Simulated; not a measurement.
# CrO2, a composed functional: a self-consistent calculation at fixed positions

Program: an electronic-structure code (development build), plane waves with its own PAW datasets. The cell is a known structure type with other elements put in, at an estimated volume. It was generated, and needn't be a real material.

## Input

Lengths are in Å, energies in eV and positions fractional. Keys for the starting density, mixing and convergence are left out.

```yaml
crystal:
  lattice:
    - [0.0, 2.34746, 2.34746]
    - [2.34746, 0.0, 2.34746]
    - [2.34746, 2.34746, 0.0]
  atoms:
    - { symbol: Cr, position: [0.0, 0.0, 0.0], spin: 3.0 }
    - { symbol: O, position: [0.25, 0.25, 0.25] }
    - { symbol: O, position: [0.75, 0.75, 0.75] }
kpoints:
  mp_grid: { grid: [4, 4, 4], shift: [0, 0, 0] }
magnetization:
  spin_polarized: true
scf:
  occupations: { method: gaussian, width: 0.0286 }
hamiltonian:
  pseudopotentials: { kind: paw }
  xc:
    exchange: pbe
    correlation: pbe
    exx: [{ coeff: 0.395, omega: 0.777 }, { coeff: 0.113 }]
basis:
  ecutwfc: 420
```

## Result

The hybrid ran on the mesh above. Its free energy and density were then corrected to a 7×7×7 mesh, by adding the change that a PBE run showed between the two meshes.

- Free energy: -4510.4556 eV per cell, -1503.4852 eV per atom (its zero depends on the PAW datasets)
- Valence electrons: 26
- k-points at the start of the run: 8
- Spin: collinear
- Total spin moment of the cell: about 2.0 μB

Electrons near each atom are the smooth valence density's integral over a sphere (radii in Å: Cr 1.40, O 0.95). The spheres may overlap, only waves up to 11 Å⁻¹ are summed, and the values aren't ionic charges. The spin moments are the program's own, from other spheres that don't overlap.

| Atom | Electrons | Spin moment, μB |
|---|---|---|
| Cr 1 | 13.99 | 2.03 |
| O 2 | 5.78 | -0.18 |
| O 3 | 5.78 | -0.18 |

Long-wave Fourier components of the smooth valence density, as its integral over the cell times exp(-iG·r), in electrons:

| h k l | d, Å | Re | Im |
|---|---|---|---|
| 0 0 1 | 2.711 | 8.56 | 0.00 |
| 0 1 0 | 2.711 | 8.56 | 0.00 |
| 1 0 0 | 2.711 | 8.56 | 0.00 |
| 1 1 1 | 2.711 | 8.56 | 0.00 |
| 0 1 1 | 2.348 | 0.24 | 0.00 |
| 1 0 1 | 2.348 | 0.24 | 0.00 |
| 1 1 0 | 2.348 | 0.24 | 0.00 |
| 0 1 -1 | 1.660 | 9.64 | 0.00 |
| 1 0 -1 | 1.660 | 9.64 | 0.00 |
| 1 1 2 | 1.660 | 9.64 | 0.00 |
| 1 -1 0 | 1.660 | 9.64 | 0.00 |
| 1 2 1 | 1.660 | 9.64 | 0.00 |
| 2 1 1 | 1.660 | 9.64 | 0.00 |
| 0 1 2 | 1.416 | 3.97 | 0.00 |

This state isn't known to be the ground state.
